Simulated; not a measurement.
# B2N3Ce3Ni2, LDA +U: a self-consistent calculation at fixed positions

Program: an electronic-structure code (development build), plane waves with its own PAW datasets. The cell is strained, with displaced atoms. It was generated, and needn't be a real material.

## Input

Lengths are in Å, energies in eV and positions fractional. Keys for the starting density, mixing and convergence are left out.

```yaml
crystal:
  lattice:
    - [-0.043008, 3.678612, -0.020373]
    - [3.714979, -0.043008, -0.025708]
    - [1.908777, 1.875487, -10.476495]
  atoms:
    - { symbol: B, position: [0.208051, 0.214174, 0.60319], spin: 0.0 }
    - { symbol: B, position: [0.77995, 0.81589, 0.392084], spin: 0.0 }
    - { symbol: "N", position: [0.112017, 0.131418, 0.783482], spin: 0.0 }
    - { symbol: "N", position: [0.894438, 0.902512, 0.235336], spin: 0.0 }
    - { symbol: Ce, position: [0.361455, 0.398277, 0.252146], spin: 1.0 }
    - { symbol: Ce, position: [0.616786, 0.623734, 0.750715], spin: -1.0 }
    - { symbol: "N", position: [0.495109, 0.491182, 0.002357], spin: 0.0 }
    - { symbol: Ce, position: [0.00904, 0.006514, 0.000547], spin: 1.0 }
    - { symbol: Ni, position: [0.232731, 0.73863, 0.504344], spin: -2.0 }
    - { symbol: Ni, position: [0.755184, 0.260903, 0.498369], spin: 2.0 }
kpoints:
  mp_grid: { grid: [5, 5, 2], shift: [0.0, 0.5, 0.5] }
magnetization:
  spin_polarized: true
scf:
  occupations: { method: fermi_dirac }
hamiltonian:
  pseudopotentials: { kind: paw }
  xc: lda
  hubbard:
    projectors: all-electron-ortho-atomic
    sites:
      - { species: Ce, l: f, u_eff: 4.28 }
      - { species: Ni, l: d, u_eff: 1.8 }
      - { species: "N", l: p, u_eff: 0.0 }
    v: [{ species: [Ce, "N"], l: [f, p], v: 0.7, r_cut: 2.723 }]
basis:
  ecutwfc: 420
```

## Result

- Free energy: -32164.9187 eV per cell, -3216.4919 eV per atom (its zero depends on the PAW datasets)
- Energy extrapolated to zero smearing: -32164.8396 eV per cell
- Valence electrons: 93
- k-points at the start of the run: 25
- Spin: collinear
- Total spin moment of the cell: about 0.7 μB

Electrons near each atom are the smooth valence density's integral over a sphere (radii in Å: B 1.15, N 1.02, Ce 1.40, Ni 1.38). The spheres may overlap, only waves up to 11 Å⁻¹ are summed, and the values aren't ionic charges. The spin moments are the program's own, from other spheres that don't overlap.

| Atom | Electrons | Spin moment, μB |
|---|---|---|
| B 1 | 2.74 | 0.00 |
| B 2 | 2.94 | -0.01 |
| N 3 | 4.80 | -0.01 |
| N 4 | 4.87 | -0.03 |
| Ce 5 | 9.37 | 0.91 |
| Ce 6 | 9.36 | -0.91 |
| N 7 | 4.70 | -0.04 |
| Ce 8 | 9.43 | 0.68 |
| Ni 9 | 18.04 | 0.00 |
| Ni 10 | 18.02 | 0.00 |

Long-wave Fourier components of the smooth valence density, as its integral over the cell times exp(-iG·r), in electrons:

| h k l | d, Å | Re | Im |
|---|---|---|---|
| 0 0 1 | 10.452 | -22.3 | 0.05 |
| 0 0 2 | 5.226 | 21.3 | 0.60 |
| 0 1 1 | 3.666 | 2.82 | -0.92 |
| 0 1 0 | 3.648 | -2.30 | -0.58 |
| 1 0 1 | 3.629 | -0.90 | -1.38 |
| 1 0 0 | 3.615 | 2.56 | -1.07 |
| 0 0 3 | 3.484 | -21.3 | 1.19 |
| 0 1 2 | 3.297 | 2.53 | -0.03 |
| 1 0 2 | 3.268 | 3.21 | 0.43 |
| 0 1 -1 | 3.259 | 4.56 | -0.40 |
| 1 0 -1 | 3.237 | 0.53 | -0.18 |
| 0 1 3 | 2.796 | 2.82 | 0.84 |
| 1 0 3 | 2.777 | 2.54 | 1.37 |
| 0 1 -2 | 2.757 | 0.20 | -1.12 |

This state isn't known to be the ground state. An open f shell has many self-consistent states, and a run often ends in a higher one.
